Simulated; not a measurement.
# MgAu3, r2SCAN: a self-consistent calculation at fixed positions

Program: an electronic-structure code (development build), plane waves with its own PAW datasets. The cell is a known structure type with other elements put in, then strained and with its atoms displaced. It was generated, and needn't be a real material.

## Input

Lengths are in Å, energies in eV and positions fractional. Keys for the starting density, mixing and convergence are left out.

```yaml
crystal:
  lattice:
    - [4.086881, -0.010258, -0.01323]
    - [-0.010258, 4.088432, -0.019651]
    - [-0.012684, -0.018841, 3.981792]
  atoms:
    - { symbol: Mg, position: [0.015807, 0.058867, 0.96734] }
    - { symbol: Au, position: [0.534083, 0.476798, 0.02035] }
    - { symbol: Au, position: [0.978703, 0.528388, 0.510792] }
    - { symbol: Au, position: [0.517001, 0.968007, 0.564326] }
kpoints:
  mp_grid: { grid: [5, 5, 5], shift: [0.0, 0.0, 0.5] }
magnetization:
  spin_polarized: false
scf:
  occupations: { method: fermi_dirac }
  lower_state_search: "off"
hamiltonian:
  pseudopotentials: { kind: paw }
  xc: r2scan
basis:
  ecutwfc: 500
```

## Result

- Free energy: -41417.7937 eV per cell, -10354.4484 eV per atom (its zero depends on the PAW datasets)
- Energy extrapolated to zero smearing: -41417.7710 eV per cell
- Valence electrons: 67
- k-points at the start of the run: 63
- Spin: not polarised

Electrons near each atom are the smooth valence density's integral over a sphere (radii in Å: Mg 1.40, Au 1.40). The spheres may overlap, only waves up to 11 Å⁻¹ are summed, and the values aren't ionic charges.

| Atom | Electrons |
|---|---|
| Mg 1 | 9.22 |
| Au 2 | 18.03 |
| Au 3 | 18.04 |
| Au 4 | 18.04 |

Long-wave Fourier components of the smooth valence density, as its integral over the cell times exp(-iG·r), in electrons:

| h k l | d, Å | Re | Im |
|---|---|---|---|
| 0 1 0 | 4.088 | -6.94 | 0.42 |
| 1 0 0 | 4.087 | -6.25 | 5.76 |
| 0 0 1 | 3.982 | -5.45 | 6.43 |
| 1 -1 0 | 2.898 | -4.34 | -2.19 |
| 1 1 0 | 2.883 | -5.11 | -4.46 |
| 0 1 -1 | 2.866 | -3.10 | -14.6 |
| 1 0 -1 | 2.861 | -4.88 | -0.06 |
| 1 0 1 | 2.843 | -5.08 | -1.69 |
| 0 1 1 | 2.839 | -4.46 | -1.78 |
| 1 1 -1 | 2.348 | 30.6 | 1.10 |
| 1 -1 1 | 2.345 | 28.9 | -5.00 |
| 1 -1 -1 | 2.340 | 32.1 | 2.52 |
| 1 1 1 | 2.323 | 31.9 | -7.04 |
| 0 2 0 | 2.044 | 24.9 | -1.51 |

This state isn't known to be the ground state.
